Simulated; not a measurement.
# Bi4Th2, r2SCANh: a self-consistent calculation at fixed positions

Program: an electronic-structure code (development build), plane waves with its own PAW datasets. The cell is strained, with displaced atoms. It was generated, and needn't be a real material.

## Input

Lengths are in Å, energies in eV and positions fractional. Keys for the starting density, mixing and convergence are left out.

```yaml
crystal:
  lattice:
    - [4.471655, 0.089062, 0.011189]
    - [0.089062, 4.510638, 0.089722]
    - [0.023161, 0.185716, 9.304265]
  atoms:
    - { symbol: Bi, position: [0.022678, 0.020713, 0.007487] }
    - { symbol: Bi, position: [0.492427, 0.507552, 0.998236] }
    - { symbol: Bi, position: [0.510309, 0.993825, 0.627509] }
    - { symbol: Bi, position: [0.999513, 0.501538, 0.358024] }
    - { symbol: Th, position: [0.472939, 0.021107, 0.27211] }
    - { symbol: Th, position: [0.997506, 0.473469, 0.721062] }
kpoints:
  mp_grid: { grid: [3, 3, 1], shift: [0, 0, 0] }
magnetization:
  spin_polarized: false
scf:
  occupations: { method: fermi_dirac, width: 0.0212 }
hamiltonian:
  pseudopotentials: { kind: paw }
  xc: r2scanh
basis:
  ecutwfc: 500
```

## Result

The hybrid ran on the mesh above. Its free energy and density were then corrected to a 4×4×2 mesh, by adding the change that an r2SCAN run showed between the two meshes.

- Free energy: -76130.5018 eV per cell, -12688.4170 eV per atom (its zero depends on the PAW datasets)
- Valence electrons: 84
- k-points at the start of the run: 5
- Spin: not polarised

Electrons near each atom are the smooth valence density's integral over a sphere (radii in Å: Bi 1.40, Th 1.40). The spheres may overlap, only waves up to 11 Å⁻¹ are summed, and the values aren't ionic charges.

| Atom | Electrons |
|---|---|
| Bi 1 | 12.98 |
| Bi 2 | 12.96 |
| Bi 3 | 13.05 |
| Bi 4 | 13.06 |
| Th 5 | 8.48 |
| Th 6 | 8.43 |

Long-wave Fourier components of the smooth valence density, as the integral over the cell of the density times exp(-iG·r), in electrons:

| h k l | d, Å | Re | Im |
|---|---|---|---|
| 0 0 1 | 9.299 | 5.94 | -1.42 |
| 0 0 2 | 4.649 | 6.08 | -1.63 |
| 0 1 0 | 4.505 | -0.02 | -2.44 |
| 1 0 0 | 4.469 | -0.01 | -2.38 |
| 0 1 1 | 4.119 | -0.62 | 2.13 |
| 1 0 1 | 4.034 | -1.34 | -6.57 |
| 1 0 -1 | 4.022 | 1.96 | 1.98 |
| 0 1 -1 | 3.993 | -0.44 | -4.09 |
| 0 1 2 | 3.302 | 1.37 | -15.1 |
| 1 1 0 | 3.237 | -8.89 | -3.00 |
| 1 0 2 | 3.228 | -0.96 | 12.4 |
| 1 0 -2 | 3.216 | -2.22 | -14.3 |
| 0 1 -2 | 3.173 | 1.22 | 15.6 |
| 1 -1 0 | 3.112 | -7.65 | 0.82 |

This state isn't known to be the ground state.
